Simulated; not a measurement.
# FeAl15N16, PBE: a self-consistent calculation at fixed positions

Program: an electronic-structure code (development build), plane waves with its own PAW datasets. The cell is a crystal's, with a point defect. It was generated, and needn't be a real material.

## Input

Lengths are in Å, energies in eV and positions fractional. Keys for the starting density, mixing and convergence are left out.

```yaml
crystal:
  lattice:
    - [-4.36262336, 4.36262336, 4.36262336]
    - [4.36262336, -4.36262336, 4.36262336]
    - [4.36262336, 4.36262336, -4.36262336]
  atoms:
    - { symbol: Fe, position: [0.0, 0.0, 0.0], spin: 4.0 }
    - { symbol: Al, position: [0.0, 0.25, 0.75] }
    - { symbol: Al, position: [0.0, 0.5, 0.5] }
    - { symbol: Al, position: [0.0, 0.75, 0.25] }
    - { symbol: Al, position: [0.25, 0.0, 0.75] }
    - { symbol: Al, position: [0.25, 0.25, 0.5] }
    - { symbol: Al, position: [0.25, 0.5, 0.25] }
    - { symbol: Al, position: [0.25, 0.75, 0.0] }
    - { symbol: Al, position: [0.5, 0.0, 0.5] }
    - { symbol: Al, position: [0.5, 0.25, 0.25] }
    - { symbol: Al, position: [0.5, 0.5, 0.0] }
    - { symbol: Al, position: [0.5, 0.75, 0.75] }
    - { symbol: Al, position: [0.75, 0.0, 0.25] }
    - { symbol: Al, position: [0.75, 0.25, 0.0] }
    - { symbol: Al, position: [0.75, 0.5, 0.75] }
    - { symbol: Al, position: [0.75, 0.75, 0.5] }
    - { symbol: "N", position: [0.25, 0.25, 0.25] }
    - { symbol: "N", position: [0.25, 0.5, 0.0] }
    - { symbol: "N", position: [0.25, 0.75, 0.75] }
    - { symbol: "N", position: [0.25, 0.0, 0.5] }
    - { symbol: "N", position: [0.5, 0.25, 0.0] }
    - { symbol: "N", position: [0.5, 0.5, 0.75] }
    - { symbol: "N", position: [0.5, 0.75, 0.5] }
    - { symbol: "N", position: [0.5, 0.0, 0.25] }
    - { symbol: "N", position: [0.75, 0.25, 0.75] }
    - { symbol: "N", position: [0.75, 0.5, 0.5] }
    - { symbol: "N", position: [0.75, 0.75, 0.25] }
    - { symbol: "N", position: [0.75, 0.0, 0.0] }
    - { symbol: "N", position: [0.0, 0.25, 0.5] }
    - { symbol: "N", position: [0.0, 0.5, 0.25] }
    - { symbol: "N", position: [0.0, 0.75, 0.0] }
    - { symbol: "N", position: [0.0, 0.0, 0.75] }
kpoints:
  mp_grid: { grid: [3, 3, 3], shift: [0.0, 0.0, 0.0] }
magnetization:
  spin_polarized: true
scf:
  occupations: { method: gaussian, width: 0.0564 }
hamiltonian:
  pseudopotentials: { kind: paw }
  xc: pbe
basis:
  ecutwfc: 420
total_charge: 1
```

## Result

- Free energy: -18734.5200 eV per cell, -585.4537 eV per atom (its zero depends on the PAW datasets)
- Energy extrapolated to zero smearing: -18734.5095 eV per cell
- Valence electrons: 140
- k-points at the start of the run: 4
- Spin: collinear
- Total spin moment of the cell: about 4.0 μB

Electrons near each atom are the smooth valence density's integral over a sphere (radii in Å: Fe 1.40, Al 1.40, N 1.02). The spheres may overlap, only waves up to 11 Å⁻¹ are summed, and the values aren't ionic charges. The spin moments are the program's own, from other spheres that don't overlap.

| Atom | Electrons | Spin moment, μB |
|---|---|---|
| Fe 1 | 16.46 | 2.83 |
| Al 2 | 3.44 | 0.00 |
| Al 3 | 3.45 | 0.00 |
| Al 4 | 3.44 | 0.00 |
| Al 5 | 3.44 | 0.00 |
| Al 6 | 3.44 | 0.00 |
| Al 7 | 3.44 | 0.00 |
| Al 8 | 3.44 | 0.00 |
| Al 9 | 3.45 | 0.00 |
| Al 10 | 3.44 | 0.00 |
| Al 11 | 3.45 | 0.00 |
| Al 12 | 3.44 | 0.00 |
| Al 13 | 3.44 | 0.00 |
| Al 14 | 3.44 | 0.00 |
| Al 15 | 3.44 | 0.00 |
| Al 16 | 3.44 | 0.00 |
| N 17 | 5.12 | 0.10 |
| N 18 | 5.16 | 0.00 |
| N 19 | 5.16 | 0.00 |
| N 20 | 5.16 | 0.00 |
| N 21 | 5.16 | 0.00 |
| N 22 | 5.16 | 0.00 |
| N 23 | 5.16 | 0.00 |
| N 24 | 5.16 | 0.00 |
| N 25 | 5.16 | 0.00 |
| N 26 | 5.16 | 0.00 |
| N 27 | 5.16 | 0.00 |
| N 28 | 5.12 | 0.10 |
| N 29 | 5.16 | 0.00 |
| N 30 | 5.16 | 0.00 |
| N 31 | 5.12 | 0.10 |
| N 32 | 5.12 | 0.10 |

Long-wave Fourier components of the smooth valence density, as its integral over the cell times exp(-iG·r), in electrons:

| h k l | d, Å | Re | Im |
|---|---|---|---|
| 0 0 1 | 6.170 | 12.3 | 0.00 |
| 0 1 0 | 6.170 | 12.3 | 0.00 |
| 0 1 -1 | 6.170 | 12.3 | 0.00 |
| 1 0 0 | 6.170 | 12.3 | 0.00 |
| 1 0 -1 | 6.170 | 12.3 | 0.00 |
| 1 -1 0 | 6.170 | 12.3 | 0.00 |
| 1 1 -1 | 4.363 | 11.9 | 0.00 |
| 1 -1 1 | 4.363 | 11.9 | 0.00 |
| 1 -1 -1 | 4.363 | 11.9 | 0.00 |
| 0 1 1 | 3.562 | 11.4 | -0.17 |
| 0 1 -2 | 3.562 | 11.4 | -0.17 |
| 1 0 1 | 3.562 | 11.4 | -0.17 |
| 1 0 -2 | 3.562 | 11.4 | -0.17 |
| 1 -2 0 | 3.562 | 11.4 | -0.17 |

This state isn't known to be the ground state.
